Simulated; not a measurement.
# Na2C4Ag2N4, PBE: a self-consistent calculation at fixed positions

Program: an electronic-structure code (development build), plane waves with its own PAW datasets. The cell matches entry 2020359 of the Crystallography Open Database, at 1.047 times its volume per atom.

## Input

Lengths are in Å, energies in eV and positions fractional. Keys for the starting density, mixing and convergence are left out.

```yaml
crystal:
  lattice:
    - [0.0, 3.767166, 0.0]
    - [3.336633, -1.883583, 0.0]
    - [0.630051, 0.0, -17.602007]
  atoms:
    - { symbol: Na, position: [0.9611, 0.0, 0.25] }
    - { symbol: Na, position: [0.0389, 0.0, 0.75] }
    - { symbol: C, position: [0.8008, 0.3862, 0.8911] }
    - { symbol: C, position: [0.4146, 0.6138, 0.6089] }
    - { symbol: C, position: [0.1992, 0.6138, 0.1089] }
    - { symbol: C, position: [0.5854, 0.3862, 0.3911] }
    - { symbol: Ag, position: [0.5, 0.5, 0.5] }
    - { symbol: Ag, position: [0.0, 0.5, 0.0] }
    - { symbol: "N", position: [0.693, 0.3216, 0.8282] }
    - { symbol: "N", position: [0.3714, 0.6784, 0.6718] }
    - { symbol: "N", position: [0.307, 0.6784, 0.1718] }
    - { symbol: "N", position: [0.6286, 0.3216, 0.3282] }
kpoints:
  mp_grid: { grid: [6, 5, 1], shift: [0.5, 0.5, 0.0] }
magnetization:
  spin_polarized: false
scf:
  occupations: { method: fermi_dirac }
  lower_state_search: "off"
hamiltonian:
  pseudopotentials: { kind: paw }
  xc: pbe
basis:
  ecutwfc: 420
```

## Result

- Free energy: -20693.2453 eV per cell, -1724.4371 eV per atom (its zero depends on the PAW datasets)
- Energy extrapolated to zero smearing: -20693.2453 eV per cell
- Valence electrons: 92
- k-points at the start of the run: 15
- Spin: not polarised

Electrons near each atom are the smooth valence density's integral over a sphere (radii in Å: Na 1.40, C 1.06, Ag 1.40, N 1.02). The spheres may overlap, only waves up to 11 Å⁻¹ are summed, and the values aren't ionic charges.

| Atom | Electrons |
|---|---|
| Na 1 | 8.22 |
| Na 2 | 8.22 |
| C 3 | 4.58 |
| C 4 | 4.58 |
| C 5 | 4.58 |
| C 6 | 4.58 |
| Ag 7 | 18.21 |
| Ag 8 | 18.21 |
| N 9 | 5.30 |
| N 10 | 5.30 |
| N 11 | 5.30 |
| N 12 | 5.30 |

Long-wave Fourier components of the smooth valence density, as its integral over the cell times exp(-iG·r), in electrons:

| h k l | d, Å | Re | Im |
|---|---|---|---|
| 0 0 2 | 8.801 | 11.3 | 0.00 |
| 0 0 4 | 4.401 | 28.4 | 0.00 |
| 0 1 0 | 3.334 | -27.2 | 0.00 |
| 1 0 0 | 3.280 | 3.04 | 0.00 |
| 1 -1 0 | 3.280 | 3.04 | 0.00 |
| 1 0 1 | 3.235 | 32.8 | 0.00 |
| 1 -1 -1 | 3.235 | -32.8 | 0.00 |
| 1 0 -1 | 3.214 | 31.4 | 0.00 |
| 1 -1 1 | 3.214 | -31.4 | 0.00 |
| 0 1 2 | 3.156 | -21.1 | 0.00 |
| 1 0 2 | 3.091 | -25.7 | 0.00 |
| 1 -1 -2 | 3.091 | -25.7 | 0.00 |
| 0 1 -2 | 3.082 | -53.6 | 0.00 |
| 1 0 -2 | 3.056 | 6.59 | 0.00 |

This state isn't known to be the ground state.
